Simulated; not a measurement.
# Se2Na2Te2, a composed functional: a self-consistent calculation at fixed positions

Program: an electronic-structure code (development build), plane waves with its own PAW datasets. The cell is a known structure type with other elements put in, at an estimated volume. It was generated, and needn't be a real material.

## Input

Lengths are in Å, energies in eV and positions fractional. Keys for the starting density, mixing and convergence are left out.

```yaml
crystal:
  lattice:
    - [4.449211, 0.0, 0.0]
    - [0.0, 4.449211, 0.0]
    - [0.0, 0.0, 7.400882]
  atoms:
    - { symbol: Se, position: [0.25, 0.25, 0.723] }
    - { symbol: Se, position: [0.75, 0.75, 0.277] }
    - { symbol: Na, position: [0.25, 0.25, 0.151] }
    - { symbol: Na, position: [0.75, 0.75, 0.849] }
    - { symbol: Te, position: [0.75, 0.25, 0.5] }
    - { symbol: Te, position: [0.25, 0.75, 0.5] }
kpoints:
  mp_grid: { grid: [2, 2, 1], shift: [0, 0, 0] }
magnetization:
  spin_polarized: false
scf:
  occupations: { method: fermi_dirac, width: 0.0318 }
hamiltonian:
  pseudopotentials: { kind: paw }
  xc:
    exchange: pbe
    correlation: pbe
    exx: { coeff: 0.299, omega: 0.289 }
basis:
  ecutwfc: 420
```

## Result

The hybrid ran on the mesh above. Its free energy and density were then corrected to a 4×4×3 mesh, by adding the change that a PBE run showed between the two meshes.

- Free energy: -27882.9853 eV per cell, -4647.1642 eV per atom (its zero depends on the PAW datasets)
- Valence electrons: 82
- k-points at the start of the run: 3
- Spin: not polarised

Electrons near each atom are the smooth valence density's integral over a sphere (radii in Å: Se 1.40, Na 1.40, Te 1.40). The spheres may overlap, only waves up to 11 Å⁻¹ are summed, and the values aren't ionic charges.

| Atom | Electrons |
|---|---|
| Se 1 | 15.10 |
| Se 2 | 15.10 |
| Na 3 | 8.22 |
| Na 4 | 8.22 |
| Te 5 | 14.06 |
| Te 6 | 14.06 |

Long-wave Fourier components of the smooth valence density, as its integral over the cell times exp(-iG·r), in electrons:

| h k l | d, Å | Re | Im |
|---|---|---|---|
| 0 0 1 | 7.401 | -24.0 | 0.00 |
| 0 1 1 | 3.813 | 12.8 | 0.00 |
| 0 1 -1 | 3.813 | -12.8 | 0.00 |
| 1 0 1 | 3.813 | 12.8 | 0.00 |
| 1 0 -1 | 3.813 | -12.8 | 0.00 |
| 0 0 2 | 3.700 | -5.89 | 0.00 |
| 1 1 0 | 3.146 | -16.6 | 0.00 |
| 1 -1 0 | 3.146 | 16.6 | 0.00 |
| 1 1 1 | 2.895 | -22.1 | 0.00 |
| 1 1 -1 | 2.895 | -22.1 | 0.00 |
| 1 -1 1 | 2.895 | 22.1 | 0.00 |
| 1 -1 -1 | 2.895 | 22.1 | 0.00 |
| 0 1 2 | 2.845 | -19.2 | 0.00 |
| 0 1 -2 | 2.845 | 19.2 | 0.00 |

This state isn't known to be the ground state.
